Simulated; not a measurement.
# ScNi2Ga, PBE: a self-consistent calculation at fixed positions

Program: an electronic-structure code (development build), plane waves with its own PAW datasets. The cell is a crystal's, with a point defect. It was generated, and needn't be a real material.

## Input

Lengths are in Å, energies in eV and positions fractional. Keys for the starting density, mixing and convergence are left out.

```yaml
crystal:
  lattice:
    - [0.00646, 2.982392, 3.030764]
    - [3.088398, -0.06218, 3.099404]
    - [2.968209, 2.930843, 0.05801]
  atoms:
    - { symbol: Sc, position: [0.510022, 0.531886, 0.457054] }
    - { symbol: Ni, position: [0.996715, 0.032982, 0.001742] }
    - { symbol: Ni, position: [0.254839, 0.297441, 0.179051] }
    - { symbol: Ga, position: [0.75633, 0.757604, 0.739052] }
kpoints:
  mp_grid: { grid: [5, 5, 5], shift: [0.0, 0.0, 0.5] }
magnetization:
  spin_polarized: false
scf:
  occupations: { method: fermi_dirac }
  lower_state_search: "off"
hamiltonian:
  pseudopotentials: { kind: paw }
  xc: pbe
basis:
  ecutwfc: 420
```

## Result

- Free energy: -17599.4667 eV per cell, -4399.8667 eV per atom (its zero depends on the PAW datasets)
- Energy extrapolated to zero smearing: -17599.4130 eV per cell
- Valence electrons: 60
- k-points at the start of the run: 63
- Spin: not polarised

Electrons near each atom are the smooth valence density's integral over a sphere (radii in Å: Sc 1.40, Ni 1.38, Ga 1.40). The spheres may overlap, only waves up to 11 Å⁻¹ are summed, and the values aren't ionic charges.

| Atom | Electrons |
|---|---|
| Sc 1 | 9.95 |
| Ni 2 | 17.74 |
| Ni 3 | 17.75 |
| Ga 4 | 12.41 |

Long-wave Fourier components of the smooth valence density, as the integral over the cell of the density times exp(-iG·r), in electrons:

| h k l | d, Å | Re | Im |
|---|---|---|---|
| 0 1 0 | 3.579 | 3.39 | -5.70 |
| 1 1 1 | 3.481 | 5.22 | 1.73 |
| 1 0 0 | 3.473 | 7.36 | -3.99 |
| 0 0 1 | 3.394 | 13.2 | -5.38 |
| 1 1 0 | 3.034 | -2.44 | 1.02 |
| 0 1 1 | 3.022 | -2.94 | -4.74 |
| 1 0 1 | 2.986 | -1.72 | -4.34 |
| 1 2 1 | 2.187 | 33.2 | -7.80 |
| 1 -1 0 | 2.165 | 33.4 | 6.13 |
| 0 1 -1 | 2.131 | 30.0 | -12.4 |
| 2 1 1 | 2.126 | 33.4 | -1.65 |
| 1 0 -1 | 2.098 | 31.7 | -6.81 |
| 1 1 2 | 2.085 | 30.9 | 5.06 |
| 0 2 1 | 1.862 | 6.56 | -0.35 |

This state isn't known to be the ground state. Spin polarisation was switched off, and a magnetic state may lie much lower.
